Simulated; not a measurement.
# Bi8Rh4, PBE: a self-consistent calculation at fixed positions

Program: an electronic-structure code (development build), plane waves with its own PAW datasets. The cell is strained, with displaced atoms. It was generated, and needn't be a real material.

## Input

Lengths are in Å, energies in eV and positions fractional. Keys for the starting density, mixing and convergence are left out.

```yaml
crystal:
  lattice:
    - [6.670855, 0.15022, 0.174458]
    - [0.147481, 6.625451, 0.057718]
    - [-2.967394, -0.017979, 6.113879]
  atoms:
    - { symbol: Bi, position: [0.351946, 0.362789, 0.155179] }
    - { symbol: Bi, position: [0.63947, 0.854856, 0.324922] }
    - { symbol: Bi, position: [0.647247, 0.642176, 0.835608] }
    - { symbol: Bi, position: [0.345559, 0.146358, 0.66113] }
    - { symbol: Bi, position: [0.17268, 0.639258, 0.393335] }
    - { symbol: Bi, position: [0.815481, 0.146633, 0.118839] }
    - { symbol: Bi, position: [0.812723, 0.37606, 0.620973] }
    - { symbol: Bi, position: [0.153361, 0.873416, 0.875029] }
    - { symbol: Rh, position: [0.283377, 0.987454, 0.274173] }
    - { symbol: Rh, position: [0.728284, 0.473707, 0.212808] }
    - { symbol: Rh, position: [0.743097, 0.019762, 0.707827] }
    - { symbol: Rh, position: [0.262145, 0.486968, 0.759523] }
kpoints:
  mp_grid: { grid: [3, 3, 3], shift: [0.0, 0.0, 0.5] }
magnetization:
  spin_polarized: false
scf:
  occupations: { method: fermi_dirac }
  lower_state_search: "off"
hamiltonian:
  pseudopotentials: { kind: paw }
  xc: pbe
basis:
  ecutwfc: 420
```

## Result

- Free energy: -124782.6478 eV per cell, -10398.5540 eV per atom (its zero depends on the PAW datasets)
- Energy extrapolated to zero smearing: -124782.5825 eV per cell
- Valence electrons: 188
- k-points at the start of the run: 14
- Spin: not polarised

Electrons near each atom are the smooth valence density's integral over a sphere (radii in Å: Bi 1.40, Rh 1.40). The spheres may overlap, only waves up to 11 Å⁻¹ are summed, and the values aren't ionic charges.

| Atom | Electrons |
|---|---|
| Bi 1 | 13.04 |
| Bi 2 | 13.12 |
| Bi 3 | 13.02 |
| Bi 4 | 13.07 |
| Bi 5 | 12.98 |
| Bi 6 | 13.06 |
| Bi 7 | 13.04 |
| Bi 8 | 12.98 |
| Rh 9 | 16.60 |
| Rh 10 | 16.70 |
| Rh 11 | 16.53 |
| Rh 12 | 16.63 |

Long-wave Fourier components of the smooth valence density, as its integral over the cell times exp(-iG·r), in electrons:

| h k l | d, Å | Re | Im |
|---|---|---|---|
| 0 1 0 | 6.620 | -1.26 | -4.52 |
| 0 0 1 | 6.189 | -1.56 | 1.08 |
| 1 0 0 | 6.072 | -14.2 | 1.14 |
| 1 0 -1 | 5.658 | -0.98 | -2.60 |
| 1 1 0 | 4.584 | 6.12 | 0.56 |
| 0 1 1 | 4.556 | -0.64 | -3.10 |
| 0 1 -1 | 4.486 | -3.86 | -0.49 |
| 1 -1 0 | 4.373 | -4.91 | -2.19 |
| 1 1 -1 | 4.366 | 36.6 | -2.31 |
| 1 -1 -1 | 4.239 | 35.0 | -9.35 |
| 1 0 1 | 3.646 | 0.91 | 6.65 |
| 1 0 -2 | 3.379 | -5.76 | -2.60 |
| 2 0 -1 | 3.322 | 1.11 | 0.80 |
| 0 2 0 | 3.310 | 33.6 | 5.31 |

This state isn't known to be the ground state.
